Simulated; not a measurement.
# Ge4La2, PBE: a self-consistent calculation at fixed positions

Program: an electronic-structure code (development build), plane waves with its own PAW datasets. The cell is a known structure type with other elements put in, at an estimated volume. It was generated, and needn't be a real material.

## Input

Lengths are in Å, energies in eV and positions fractional. Keys for the starting density, mixing and convergence are left out.

```yaml
crystal:
  lattice:
    - [0.0, 4.300555, 0.0]
    - [4.300555, 0.0, 0.0]
    - [2.150277, 2.150277, -7.243523]
  atoms:
    - { symbol: Ge, position: [0.415, 0.415, 0.17] }
    - { symbol: Ge, position: [0.165, 0.665, 0.67] }
    - { symbol: Ge, position: [0.335, 0.835, 0.33] }
    - { symbol: Ge, position: [0.585, 0.585, 0.83] }
    - { symbol: La, position: [0.0, 0.0, 0.0] }
    - { symbol: La, position: [0.75, 0.25, 0.5] }
kpoints:
  mp_grid: { grid: [5, 5, 3], shift: [0.5, 0.5, 0.5] }
magnetization:
  spin_polarized: false
scf:
  occupations: { method: methfessel_paxton, width: 0.0483 }
  lower_state_search: "off"
hamiltonian:
  pseudopotentials: { kind: paw }
  xc: pbe
basis:
  ecutwfc: 420
```

## Result

- Free energy: -29683.9011 eV per cell, -4947.3168 eV per atom (its zero depends on the PAW datasets)
- Energy extrapolated to zero smearing: -29683.9009 eV per cell
- Valence electrons: 78
- k-points at the start of the run: 24
- Spin: not polarised

Electrons near each atom are the smooth valence density's integral over a sphere (radii in Å: Ge 1.40, La 1.40). The spheres may overlap, only waves up to 11 Å⁻¹ are summed, and the values aren't ionic charges.

| Atom | Electrons |
|---|---|
| Ge 1 | 13.22 |
| Ge 2 | 13.22 |
| Ge 3 | 13.22 |
| Ge 4 | 13.22 |
| La 5 | 8.22 |
| La 6 | 8.22 |

Long-wave Fourier components of the smooth valence density, as its integral over the cell times exp(-iG·r), in electrons:

| h k l | d, Å | Re | Im |
|---|---|---|---|
| 0 1 0 | 4.123 | -13.2 | 13.2 |
| 0 1 1 | 4.123 | -13.2 | -13.2 |
| 1 0 0 | 4.123 | -13.2 | -13.2 |
| 1 0 1 | 4.123 | -13.2 | 13.2 |
| 0 0 2 | 3.622 | -12.4 | 0.00 |
| 0 1 -1 | 3.212 | 5.02 | 5.02 |
| 1 0 -1 | 3.212 | 5.02 | -5.02 |
| 0 1 2 | 3.212 | 5.02 | -5.02 |
| 1 0 2 | 3.212 | 5.02 | 5.02 |
| 1 1 0 | 2.804 | 24.8 | 0.00 |
| 1 1 2 | 2.804 | 24.9 | 0.00 |
| 1 -1 1 | 2.804 | 24.9 | 0.00 |
| 1 -1 -1 | 2.804 | 24.9 | 0.00 |
| 0 1 3 | 2.403 | 17.5 | 17.5 |

This state isn't known to be the ground state.
